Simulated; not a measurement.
# Ga2F6, PBE: a self-consistent calculation at fixed positions

Program: an electronic-structure code (development build), plane waves with its own PAW datasets. The cell is strained, with displaced atoms. It was generated, and needn't be a real material.

## Input

Lengths are in Å, energies in eV and positions fractional. Keys for the starting density, mixing and convergence are left out.

```yaml
crystal:
  lattice:
    - [4.841988, -0.056962, -0.085127]
    - [-2.470325, 4.172267, -0.021247]
    - [-2.510981, 1.346087, 4.204027]
  atoms:
    - { symbol: Ga, position: [0.998093, 0.008604, 0.004036] }
    - { symbol: Ga, position: [0.487842, 0.512741, 0.481893] }
    - { symbol: F, position: [0.154342, 0.676675, 0.255764] }
    - { symbol: F, position: [0.369468, 0.232128, 0.265483] }
    - { symbol: F, position: [0.729197, 0.884085, 0.212739] }
    - { symbol: F, position: [0.859516, 0.331973, 0.738514] }
    - { symbol: F, position: [0.66837, 0.799356, 0.742039] }
    - { symbol: F, position: [0.243329, 0.112957, 0.771592] }
kpoints:
  mp_grid: { grid: [5, 5, 4], shift: [0.0, 0.5, 0.0] }
magnetization:
  spin_polarized: false
scf:
  occupations: { method: gaussian, width: 0.0287 }
  lower_state_search: "off"
hamiltonian:
  pseudopotentials: { kind: paw }
  xc: pbe
basis:
  ecutwfc: 420
```

## Result

- Free energy: -12417.5092 eV per cell, -1552.1887 eV per atom (its zero depends on the PAW datasets)
- Energy extrapolated to zero smearing: -12417.5092 eV per cell
- Valence electrons: 68
- k-points at the start of the run: 51
- Spin: not polarised

Electrons near each atom are the smooth valence density's integral over a sphere (radii in Å: Ga 1.40, F 0.96). The spheres may overlap, only waves up to 11 Å⁻¹ are summed, and the values aren't ionic charges.

| Atom | Electrons |
|---|---|
| Ga 1 | 15.66 |
| Ga 2 | 13.32 |
| F 3 | 6.88 |
| F 4 | 6.85 |
| F 5 | 6.82 |
| F 6 | 6.87 |
| F 7 | 6.89 |
| F 8 | 6.79 |

Long-wave Fourier components of the smooth valence density, as its integral over the cell times exp(-iG·r), in electrons:

| h k l | d, Å | Re | Im |
|---|---|---|---|
| 0 0 1 | 4.179 | 0.80 | -1.23 |
| 1 -1 -1 | 4.021 | 3.10 | 0.21 |
| 0 1 0 | 3.970 | 6.13 | 0.23 |
| 1 0 0 | 3.873 | -0.30 | -0.15 |
| 1 0 -1 | 3.527 | 26.4 | -1.95 |
| 1 -1 0 | 3.478 | 22.4 | 2.72 |
| 0 1 1 | 3.407 | 27.1 | 1.43 |
| 0 1 -1 | 2.538 | 12.1 | -1.95 |
| 1 -1 -2 | 2.535 | 9.65 | -0.16 |
| 1 0 1 | 2.444 | 9.87 | 3.94 |
| 1 -2 -1 | 2.424 | 1.36 | 1.65 |
| 2 -1 -1 | 2.419 | 4.30 | 1.29 |
| 1 1 0 | 2.373 | 4.87 | 0.59 |
| 1 0 -2 | 2.189 | -4.62 | 1.81 |

This state isn't known to be the ground state.
